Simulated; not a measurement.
# Sn2LaNi2, PBE with spin-orbit coupling: a self-consistent calculation at fixed positions

Program: an electronic-structure code (development build), plane waves with its own PAW datasets. The cell is strained, with displaced atoms. It was generated, and needn't be a real material.

## Input

Lengths are in Å, energies in eV and positions fractional. Keys for the starting density, mixing and convergence are left out.

```yaml
crystal:
  lattice:
    - [0.021175, 4.453919, 0.003159]
    - [4.419317, 0.021175, -0.052541]
    - [2.280254, 2.233939, -5.039981]
  atoms:
    - { symbol: Sn, position: [0.388487, 0.344425, 0.277745] }
    - { symbol: Sn, position: [0.643791, 0.652846, 0.718344] }
    - { symbol: La, position: [0.038223, 0.044705, 0.985435] }
    - { symbol: Ni, position: [0.749992, 0.296829, 0.514909], spin: 2, spin_axis: [0.38222, 0.37445, -0.8448] }
    - { symbol: Ni, position: [0.304015, 0.751065, 0.535256], spin: 2, spin_axis: [0.38222, 0.37445, -0.8448] }
kpoints:
  mp_grid: { grid: [5, 5, 4], shift: [0.5, 0.0, 0.0] }
magnetization:
  noncollinear: true
  spin_orbit: true
scf:
  occupations: { method: fermi_dirac }
hamiltonian:
  pseudopotentials: { kind: paw_fr }
  xc: pbe
basis:
  ecutwfc: 420
```

## Result

- Free energy: -29989.4862 eV per cell, -5997.8972 eV per atom (its zero depends on the PAW datasets)
- Energy extrapolated to zero smearing: -29989.4283 eV per cell
- Valence electrons: 75
- k-points at the start of the run: 100
- Spin: spinor wavefunctions, with every site's spin moment under 0.01 μB

Electrons near each atom are the smooth valence density's integral over a sphere (radii in Å: Sn 1.40, La 1.40, Ni 1.38). The spheres may overlap, only waves up to 11 Å⁻¹ are summed, and the values aren't ionic charges.

| Atom | Electrons |
|---|---|
| Sn 1 | 12.54 |
| Sn 2 | 12.83 |
| La 3 | 8.21 |
| Ni 4 | 17.86 |
| Ni 5 | 18.03 |

Long-wave Fourier components of the smooth valence density, as its integral over the cell times exp(-iG·r), in electrons:

| h k l | d, Å | Re | Im |
|---|---|---|---|
| 0 0 1 | 5.014 | -28.7 | 5.71 |
| 0 1 1 | 4.079 | -6.03 | -2.19 |
| 1 0 0 | 4.073 | -13.3 | 0.85 |
| 1 0 1 | 4.068 | 1.09 | -2.15 |
| 0 1 0 | 4.008 | -10.0 | -1.11 |
| 1 1 1 | 3.152 | -3.88 | 9.71 |
| 1 -1 0 | 3.122 | -5.73 | -1.15 |
| 0 1 2 | 2.697 | 15.1 | 0.29 |
| 1 1 2 | 2.688 | 20.9 | -16.1 |
| 1 0 -1 | 2.676 | 17.9 | -2.44 |
| 1 -1 -1 | 2.672 | 27.5 | 3.32 |
| 1 0 2 | 2.671 | 9.78 | 2.34 |
| 1 1 0 | 2.650 | 24.0 | -9.35 |
| 0 1 -1 | 2.636 | 21.3 | -1.14 |

This state isn't known to be the ground state.
